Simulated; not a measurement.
# BiAlS2, r2SCAN: a self-consistent calculation at fixed positions

Program: an electronic-structure code (development build), plane waves with its own PAW datasets. The cell is a known structure type with other elements put in, at an estimated volume. It was generated, and needn't be a real material.

## Input

Lengths are in Å, energies in eV and positions fractional. Keys for the starting density, mixing and convergence are left out.

```yaml
crystal:
  lattice:
    - [1.932698, 3.347526, 0.0]
    - [-1.932698, 3.347526, 0.0]
    - [0.0, -2.231684, 6.893706]
  atoms:
    - { symbol: Bi, position: [0.0, 0.0, 0.0] }
    - { symbol: Al, position: [0.5, 0.5, 0.5] }
    - { symbol: S, position: [0.73773, 0.73773, 0.21319] }
    - { symbol: S, position: [0.26227, 0.26227, 0.78681] }
kpoints:
  mp_grid: { grid: [5, 5, 3], shift: [0.0, 0.0, 0.5] }
magnetization:
  spin_polarized: false
scf:
  occupations: { method: fermi_dirac }
  lower_state_search: "off"
hamiltonian:
  pseudopotentials: { kind: paw }
  xc: r2scan
basis:
  ecutwfc: 500
```

## Result

- Free energy: -14763.1134 eV per cell, -3690.7783 eV per atom (its zero depends on the PAW datasets)
- Energy extrapolated to zero smearing: -14763.1103 eV per cell
- Valence electrons: 30
- k-points at the start of the run: 24
- Spin: not polarised

Electrons near each atom are the smooth valence density's integral over a sphere (radii in Å: Bi 1.40, Al 1.40, S 1.32). The spheres may overlap, only waves up to 11 Å⁻¹ are summed, and the values aren't ionic charges.

| Atom | Electrons |
|---|---|
| Bi 1 | 12.83 |
| Al 2 | 1.61 |
| S 3 | 5.39 |
| S 4 | 5.39 |

Long-wave Fourier components of the smooth valence density, as its integral over the cell times exp(-iG·r), in electrons:

| h k l | d, Å | Re | Im |
|---|---|---|---|
| 0 0 1 | 6.894 | 13.1 | 0.00 |
| 0 0 2 | 3.447 | 3.87 | 0.00 |
| 0 1 0 | 3.304 | 7.50 | 0.00 |
| 1 0 0 | 3.304 | 7.50 | 0.00 |
| 1 1 -1 | 3.304 | 7.50 | 0.00 |
| 0 1 -1 | 3.185 | 3.15 | 0.00 |
| 1 0 -1 | 3.185 | 3.15 | 0.00 |
| 1 1 0 | 3.185 | 3.15 | 0.00 |
| 0 1 1 | 2.810 | 12.1 | 0.00 |
| 1 0 1 | 2.810 | 12.1 | 0.00 |
| 1 1 -2 | 2.810 | 12.1 | 0.00 |
| 0 1 -2 | 2.602 | 4.98 | 0.00 |
| 1 0 -2 | 2.602 | 4.98 | 0.00 |
| 1 1 1 | 2.602 | 4.98 | 0.00 |

This state isn't known to be the ground state.
